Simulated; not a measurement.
# Lu2O6B2, PBE: a self-consistent calculation at fixed positions

Program: an electronic-structure code (development build), plane waves with its own PAW datasets. The cell is disordered. It was generated, and needn't be a real material. It carries a charge of +2 e.

## Input

Lengths are in Å, energies in eV and positions fractional. Keys for the starting density, mixing and convergence are left out.

```yaml
crystal:
  lattice:
    - [4.0896, -0.294322, 0.79149]
    - [-0.285492, 5.647522, 0.151975]
    - [0.324894, 0.232312, 5.228409]
  atoms:
    - { symbol: Lu, position: [0.75719, 0.26923, 0.717833] }
    - { symbol: Lu, position: [0.780954, 0.871999, 0.290918] }
    - { symbol: O, position: [0.49571, 0.863492, 0.938548] }
    - { symbol: O, position: [0.899061, 0.484265, 0.09323] }
    - { symbol: O, position: [0.309033, 0.529801, 0.677029] }
    - { symbol: O, position: [0.35926, 0.521063, 0.99819] }
    - { symbol: O, position: [0.35494, 0.118089, 0.164174] }
    - { symbol: O, position: [0.754639, 0.701872, 0.745801] }
    - { symbol: B, position: [0.142959, 0.799939, 0.815638] }
    - { symbol: B, position: [0.20611, 0.571137, 0.352637] }
kpoints:
  mp_grid: { grid: [5, 3, 4], shift: [0.5, 0.5, 0.0] }
magnetization:
  spin_polarized: false
scf:
  occupations: { method: fermi_dirac, width: 0.02 }
  lower_state_search: "off"
hamiltonian:
  pseudopotentials: { kind: paw }
  xc: pbe
total_charge: 2
basis:
  ecutwfc: 420
```

## Result

- Free energy: -33186.8671 eV per cell, -3318.6867 eV per atom (its zero depends on the PAW datasets)
- Energy extrapolated to zero smearing: -33186.8636 eV per cell
- Valence electrons: 90
- k-points at the start of the run: 31
- Spin: not polarised

Electrons near each atom are the smooth valence density's integral over a sphere (radii in Å: Lu 1.40, O 0.95, B 1.15). The spheres may overlap, only waves up to 11 Å⁻¹ are summed, and the values aren't ionic charges.

| Atom | Electrons |
|---|---|
| Lu 1 | 22.49 |
| Lu 2 | 22.59 |
| O 3 | 5.48 |
| O 4 | 5.34 |
| O 5 | 5.51 |
| O 6 | 5.39 |
| O 7 | 5.35 |
| O 8 | 5.51 |
| B 9 | 2.40 |
| B 10 | 2.24 |

Long-wave Fourier components of the smooth valence density, as the integral over the cell of the density times exp(-iG·r), in electrons:

| h k l | d, Å | Re | Im |
|---|---|---|---|
| 0 1 0 | 5.591 | 0.88 | 3.99 |
| 0 0 1 | 5.056 | 5.02 | 4.94 |
| 1 0 0 | 4.009 | -2.61 | 31.1 |
| 0 1 1 | 3.952 | 17.8 | -17.1 |
| 1 0 1 | 3.627 | -9.13 | -14.4 |
| 0 1 -1 | 3.577 | -24.2 | 19.8 |
| 1 -1 0 | 3.491 | -3.62 | 11.5 |
| 1 -1 1 | 3.117 | -0.71 | -28.0 |
| 1 1 0 | 3.067 | -0.81 | 11.3 |
| 1 1 1 | 2.974 | 7.81 | 21.0 |
| 1 0 -1 | 2.810 | -2.53 | -4.02 |
| 0 2 0 | 2.796 | -8.44 | 16.0 |
| 1 -1 -1 | 2.678 | -6.41 | 21.4 |
| 0 2 1 | 2.557 | 17.0 | -19.7 |

This state isn't known to be the ground state.
